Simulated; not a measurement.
# LiF3, r2SCAN: a self-consistent calculation at fixed positions

Program: an electronic-structure code (development build), plane waves with its own PAW datasets. The system is an isolated atom, molecule or cluster in a periodic box.

## Input

Lengths are in Å, energies in eV and positions fractional. Keys for the starting density, mixing and convergence are left out.

```yaml
crystal:
  lattice:
    - [11.676493, 0.0, 0.0]
    - [0.0, 12.172929, 0.0]
    - [0.0, 0.0, 12.918926]
  atoms:
    - { symbol: Li, position: [0.505575818, 0.521283852, 0.482782346] }
    - { symbol: F, position: [0.574805852, 0.592146132, 0.384302559] }
    - { symbol: F, position: [0.425194148, 0.407853868, 0.442216251] }
    - { symbol: F, position: [0.542519729, 0.545522466, 0.615697441] }
kpoints:
  mp_grid: { grid: [1, 1, 1], shift: [0.0, 0.0, 0.0] }
magnetization:
  spin_polarized: false
scf:
  occupations: { method: fermi_dirac, width: 0.0211 }
  lower_state_search: "off"
hamiltonian:
  pseudopotentials: { kind: paw }
  xc: r2scan
basis:
  ecutwfc: 500
```

## Result

- Free energy: -2627.5924 eV per cell, -656.8981 eV per atom (its zero depends on the PAW datasets)
- Energy extrapolated to zero smearing: -2627.5556 eV per cell
- Valence electrons: 24
- k-points at the start of the run: 1
- Spin: not polarised

Electrons near each atom are the smooth valence density's integral over a sphere (radii in Å: Li 1.40, F 0.96). The spheres may overlap, only waves up to 11 Å⁻¹ are summed, and the values aren't ionic charges.

| Atom | Electrons |
|---|---|
| Li 1 | 4.43 |
| F 2 | 6.44 |
| F 3 | 6.44 |
| F 4 | 6.44 |

Long-wave Fourier components of the smooth valence density, as its integral over the cell times exp(-iG·r), in electrons:

| h k l | d, Å | Re | Im |
|---|---|---|---|
| 0 0 1 | 12.919 | -19.5 | -2.78 |
| 0 1 0 | 12.173 | -20.9 | 2.30 |
| 1 0 0 | 11.677 | -21.7 | 1.95 |
| 0 1 1 | 8.860 | 17.0 | 0.70 |
| 0 1 -1 | 8.860 | 17.1 | -2.80 |
| 1 0 1 | 8.663 | 17.5 | 1.25 |
| 1 0 -1 | 8.663 | 17.9 | -2.98 |
| 1 1 0 | 8.427 | 15.1 | -4.03 |
| 1 -1 0 | 8.427 | 23.0 | 0.35 |
| 1 1 1 | 7.058 | -11.8 | 2.10 |
| 1 1 -1 | 7.058 | -12.8 | 1.79 |
| 1 -1 1 | 7.058 | -18.6 | -2.80 |
| 1 -1 -1 | 7.058 | -18.9 | 2.46 |
| 0 0 2 | 6.460 | 8.80 | 4.97 |

This state isn't known to be the ground state.
